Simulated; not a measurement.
# Ir2P2, PBE: a self-consistent calculation at fixed positions

Program: an electronic-structure code (development build), plane waves with its own PAW datasets. The cell is a known structure type with other elements put in, at an estimated volume. It was generated, and needn't be a real material.

## Input

Lengths are in Å, energies in eV and positions fractional. Keys for the starting density, mixing and convergence are left out.

```yaml
crystal:
  lattice:
    - [2.78751, 0.0, 0.0]
    - [0.0, 3.615369, 0.0]
    - [0.0, 0.0, 6.145775]
  atoms:
    - { symbol: Ir, position: [0.25, 0.75, 0.4527] }
    - { symbol: Ir, position: [0.75, 0.25, 0.5473] }
    - { symbol: P, position: [0.25, 0.25, 0.2213] }
    - { symbol: P, position: [0.75, 0.75, 0.7787] }
kpoints:
  mp_grid: { grid: [6, 5, 3], shift: [0.5, 0.0, 0.0] }
magnetization:
  spin_polarized: false
scf:
  occupations: { method: fermi_dirac }
  lower_state_search: "off"
hamiltonian:
  pseudopotentials: { kind: paw }
  xc: pbe
basis:
  ecutwfc: 420
```

## Result

- Free energy: -25378.0491 eV per cell, -6344.5123 eV per atom (its zero depends on the PAW datasets)
- Energy extrapolated to zero smearing: -25378.0121 eV per cell
- Valence electrons: 44
- k-points at the start of the run: 18
- Spin: not polarised

Electrons near each atom are the smooth valence density's integral over a sphere (radii in Å: Ir 1.40, P 1.39). The spheres may overlap, only waves up to 11 Å⁻¹ are summed, and the values aren't ionic charges.

| Atom | Electrons |
|---|---|
| Ir 1 | 17.30 |
| Ir 2 | 17.30 |
| P 3 | 5.02 |
| P 4 | 5.02 |

Long-wave Fourier components of the smooth valence density, as its integral over the cell times exp(-iG·r), in electrons:

| h k l | d, Å | Re | Im |
|---|---|---|---|
| 0 0 1 | 6.146 | -26.8 | 0.00 |
| 0 1 1 | 3.116 | 2.40 | 0.00 |
| 0 1 -1 | 3.116 | -2.40 | 0.00 |
| 0 0 2 | 3.073 | 13.4 | 0.00 |
| 1 0 1 | 2.539 | -7.05 | 0.00 |
| 1 0 -1 | 2.539 | 7.05 | 0.00 |
| 0 1 2 | 2.341 | -8.72 | 0.00 |
| 0 1 -2 | 2.341 | 8.72 | 0.00 |
| 1 1 0 | 2.208 | 12.3 | 0.00 |
| 1 -1 0 | 2.208 | -12.3 | 0.00 |
| 1 1 1 | 2.078 | -11.8 | 0.00 |
| 1 1 -1 | 2.078 | -11.8 | 0.00 |
| 1 -1 1 | 2.078 | 11.8 | 0.00 |
| 1 -1 -1 | 2.078 | 11.8 | 0.00 |

This state isn't known to be the ground state.
